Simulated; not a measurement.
# V4O10, PBE: a self-consistent calculation at fixed positions

Program: an electronic-structure code (development build), plane waves with its own PAW datasets. The cell is strained, with displaced atoms. It was generated, and needn't be a real material.

## Input

Lengths are in Å, energies in eV and positions fractional. Keys for the starting density, mixing and convergence are left out.

```yaml
crystal:
  lattice:
    - [11.27309385, -0.07826147, -0.05694312]
    - [-0.029723, 4.36053807, -0.02221827]
    - [-0.01760872, -0.01809057, 3.50784128]
  atoms:
    - { symbol: V, position: [0.15108226, 0.095752, 0.99747256], spin: 2.0 }
    - { symbol: V, position: [0.35534414, 0.90027287, 0.50784725], spin: 2.0 }
    - { symbol: V, position: [0.8484393, 0.10440065, 0.01618634], spin: 2.0 }
    - { symbol: V, position: [0.64668477, 0.89906093, 0.49995798], spin: 2.0 }
    - { symbol: O, position: [0.14807699, 0.45202162, 0.91350353], spin: 0.0 }
    - { symbol: O, position: [0.34991806, 0.55499723, 0.42731092], spin: 0.0 }
    - { symbol: O, position: [0.85362828, 0.45235502, 0.91312601], spin: 0.0 }
    - { symbol: O, position: [0.64803973, 0.55232442, 0.4280642], spin: 0.0 }
    - { symbol: O, position: [0.20171033, 0.02268396, 0.46136332], spin: 0.0 }
    - { symbol: O, position: [0.29769157, 0.97515041, 0.96161268], spin: 0.0 }
    - { symbol: O, position: [0.80223974, 0.03161908, 0.4538856], spin: 0.0 }
    - { symbol: O, position: [0.70206335, 0.96635185, 0.96259707], spin: 0.0 }
    - { symbol: O, position: [0.99976251, 0.08531643, 0.88790573], spin: 0.0 }
    - { symbol: O, position: [0.50024134, 0.92634039, 0.38731397], spin: 0.0 }
kpoints:
  mp_grid: { grid: [2, 4, 5], shift: [0.5, 0.5, 0.0] }
magnetization:
  spin_polarized: true
scf:
  occupations: { method: gaussian, width: 0.0143 }
hamiltonian:
  pseudopotentials: { kind: paw }
  xc: pbe
basis:
  ecutwfc: 420
```

## Result

- Free energy: -17325.4755 eV per cell, -1237.5340 eV per atom (its zero depends on the PAW datasets)
- Energy extrapolated to zero smearing: -17325.4755 eV per cell
- Valence electrons: 112
- k-points at the start of the run: 20
- Spin: collinear, with every site's spin moment under 0.01 μB

Electrons near each atom are the smooth valence density's integral over a sphere (radii in Å: V 1.40, O 0.95). The spheres may overlap, only waves up to 11 Å⁻¹ are summed, and the values aren't ionic charges.

| Atom | Electrons |
|---|---|
| V 1 | 15.14 |
| V 2 | 15.33 |
| V 3 | 15.41 |
| V 4 | 15.28 |
| O 5 | 5.71 |
| O 6 | 5.80 |
| O 7 | 5.74 |
| O 8 | 5.79 |
| O 9 | 5.88 |
| O 10 | 5.91 |
| O 11 | 5.93 |
| O 12 | 5.92 |
| O 13 | 5.79 |
| O 14 | 5.89 |

Long-wave Fourier components of the smooth valence density, as its integral over the cell times exp(-iG·r), in electrons:

| h k l | d, Å | Re | Im |
|---|---|---|---|
| 1 0 0 | 11.272 | -0.36 | -0.01 |
| 2 0 0 | 5.636 | -26.2 | 0.25 |
| 0 1 0 | 4.360 | 42.2 | 0.20 |
| 1 -1 0 | 4.085 | -0.97 | 23.3 |
| 1 1 0 | 4.048 | -0.33 | -23.8 |
| 3 0 0 | 3.757 | -0.82 | 0.30 |
| 0 0 1 | 3.508 | -0.36 | 0.15 |
| 2 -1 0 | 3.472 | -10.9 | -0.10 |
| 2 1 0 | 3.426 | -9.48 | 0.12 |
| 1 0 -1 | 3.359 | 31.1 | -9.57 |
| 1 0 1 | 3.340 | 33.8 | 9.56 |
| 2 0 -1 | 2.992 | -1.69 | -0.31 |
| 2 0 1 | 2.964 | -0.41 | -0.03 |
| 3 -1 0 | 2.866 | -1.08 | -21.4 |

This state isn't known to be the ground state.
